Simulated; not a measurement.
# La2Ni2O6, r2SCAN +U: a self-consistent calculation at fixed positions

Program: an electronic-structure code (development build), plane waves with its own PAW datasets. The cell matches entry 1000308 of the Crystallography Open Database, at 0.992 times its volume per atom.

## Input

Lengths are in Å, energies in eV and positions fractional. Keys for the starting density, mixing and convergence are left out.

```yaml
crystal:
  lattice:
    - [2.71979116, 1.57027231, 4.35598481]
    - [-2.71979116, 1.57027231, 4.35598481]
    - [0.0, -3.14054463, 4.35598481]
  atoms:
    - { symbol: La, position: [0.25, 0.25, 0.25], spin: 0.0 }
    - { symbol: La, position: [0.75, 0.75, 0.75], spin: 0.0 }
    - { symbol: Ni, position: [0.0, 0.0, 0.0], spin: 2.0 }
    - { symbol: Ni, position: [0.5, 0.5, 0.5], spin: 2.0 }
    - { symbol: O, position: [0.7968, 0.7032, 0.25], spin: 0.0 }
    - { symbol: O, position: [0.25, 0.7968, 0.7032], spin: 0.0 }
    - { symbol: O, position: [0.7032, 0.25, 0.7968], spin: 0.0 }
    - { symbol: O, position: [0.2032, 0.2968, 0.75], spin: 0.0 }
    - { symbol: O, position: [0.75, 0.2032, 0.2968], spin: 0.0 }
    - { symbol: O, position: [0.2968, 0.75, 0.2032], spin: 0.0 }
kpoints:
  mp_grid: { grid: [4, 4, 4], shift: [0.0, 0.0, 0.0] }
magnetization:
  spin_polarized: true
scf:
  occupations: { method: fermi_dirac }
  lower_state_search: "off"
hamiltonian:
  pseudopotentials: { kind: paw }
  xc: r2scan
  hubbard:
    projectors: all-electron-ortho-atomic
    sites: [{ species: Ni, l: d, u: 7.22, j: 0.73 }]
basis:
  ecutwfc: 500
```

## Result

- Free energy: -27637.0891 eV per cell, -2763.7089 eV per atom (its zero depends on the PAW datasets)
- Energy extrapolated to zero smearing: -27637.0593 eV per cell
- Valence electrons: 94
- k-points at the start of the run: 13
- Spin: collinear
- Total spin moment of the cell: about 2.0 μB

Electrons near each atom are the smooth valence density's integral over a sphere (radii in Å: La 1.40, Ni 1.38, O 0.95). The spheres may overlap, only waves up to 11 Å⁻¹ are summed, and the values aren't ionic charges. The spin moments are the program's own, from other spheres that don't overlap.

| Atom | Electrons | Spin moment, μB |
|---|---|---|
| La 1 | 8.15 | 0.01 |
| La 2 | 8.15 | 0.01 |
| Ni 3 | 18.58 | 1.47 |
| Ni 4 | 18.58 | 1.47 |
| O 5 | 5.74 | -0.18 |
| O 6 | 5.74 | -0.18 |
| O 7 | 5.74 | -0.18 |
| O 8 | 5.74 | -0.18 |
| O 9 | 5.74 | -0.18 |
| O 10 | 5.74 | -0.18 |

Long-wave Fourier components of the smooth valence density, as its integral over the cell times exp(-iG·r), in electrons:

| h k l | d, Å | Re | Im |
|---|---|---|---|
| 0 1 1 | 3.821 | 27.5 | 0.00 |
| 1 0 1 | 3.821 | 27.5 | 0.00 |
| 1 1 0 | 3.821 | 27.5 | 0.00 |
| 0 1 -1 | 2.720 | 23.0 | 0.00 |
| 1 0 -1 | 2.720 | 23.0 | 0.00 |
| 1 -1 0 | 2.720 | 23.0 | 0.00 |
| 1 1 2 | 2.685 | 24.2 | 0.00 |
| 1 2 1 | 2.685 | 24.2 | 0.00 |
| 2 1 1 | 2.685 | 24.2 | 0.00 |
| 0 1 2 | 2.307 | 8.28 | 0.00 |
| 0 2 1 | 2.307 | -8.28 | 0.00 |
| 1 0 2 | 2.307 | -8.28 | 0.00 |
| 1 2 0 | 2.307 | 8.28 | 0.00 |
| 2 0 1 | 2.307 | 8.28 | 0.00 |

This state isn't known to be the ground state.
